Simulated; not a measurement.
# HCl6, a composed functional: a self-consistent calculation at fixed positions

Program: an electronic-structure code (development build), plane waves with its own PAW datasets. The cell is a known structure type with other elements put in, at an estimated volume. It was generated, and needn't be a real material.

## Input

Lengths are in Å, energies in eV and positions fractional. Keys for the starting density, mixing and convergence are left out.

```yaml
crystal:
  lattice:
    - [2.996121, 5.189431, 0.0]
    - [-2.996121, 5.189431, 0.0]
    - [-2.996121, 1.729807, 5.472547]
  atoms:
    - { symbol: H, position: [0.0, 0.0, 0.0] }
    - { symbol: Cl, position: [0.375, 0.84, 0.24] }
    - { symbol: Cl, position: [0.785, 0.135, 0.24] }
    - { symbol: Cl, position: [0.08, 0.545, 0.24] }
    - { symbol: Cl, position: [0.625, 0.16, 0.76] }
    - { symbol: Cl, position: [0.215, 0.865, 0.76] }
    - { symbol: Cl, position: [0.92, 0.455, 0.76] }
kpoints:
  mp_grid: { grid: [4, 4, 4], shift: [0.0, 0.0, 0.0] }
magnetization:
  spin_polarized: false
scf:
  occupations: { method: fermi_dirac }
  lower_state_search: "off"
hamiltonian:
  pseudopotentials: { kind: paw }
  xc: { exchange: b88, correlation: vwn5 }
basis:
  ecutwfc: 420
```

## Result

- Free energy: -6620.1488 eV per cell, -945.7355 eV per atom (its zero depends on the PAW datasets)
- Energy extrapolated to zero smearing: -6619.8484 eV per cell
- Valence electrons: 43
- k-points at the start of the run: 14
- Spin: not polarised

Electrons near each atom are the smooth valence density's integral over a sphere (radii in Å: H 0.66, Cl 1.28). The spheres may overlap, only waves up to 11 Å⁻¹ are summed, and the values aren't ionic charges.

| Atom | Electrons |
|---|---|
| H 1 | 0.37 |
| Cl 2 | 5.90 |
| Cl 3 | 5.90 |
| Cl 4 | 5.90 |
| Cl 5 | 5.90 |
| Cl 6 | 5.90 |
| Cl 7 | 5.90 |

Long-wave Fourier components of the smooth valence density, as its integral over the cell times exp(-iG·r), in electrons:

| h k l | d, Å | Re | Im |
|---|---|---|---|
| 0 0 1 | 5.473 | 2.87 | 0.00 |
| 0 1 1 | 4.948 | 4.84 | 0.00 |
| 1 0 0 | 4.948 | 4.84 | 0.00 |
| 1 1 0 | 4.948 | 4.84 | 0.00 |
| 0 1 0 | 4.386 | 3.01 | 0.00 |
| 1 0 -1 | 4.386 | 3.01 | 0.00 |
| 1 1 1 | 4.386 | 3.01 | 0.00 |
| 1 0 1 | 3.219 | -0.90 | 0.00 |
| 1 1 -1 | 3.219 | -0.90 | 0.00 |
| 0 1 2 | 3.219 | -0.90 | 0.00 |
| 1 2 1 | 2.996 | -9.11 | 0.00 |
| 1 -1 -1 | 2.996 | -9.11 | 0.00 |
| 2 1 0 | 2.996 | -9.11 | 0.00 |
| 0 1 -1 | 2.775 | -1.77 | 0.00 |

This state isn't known to be the ground state.
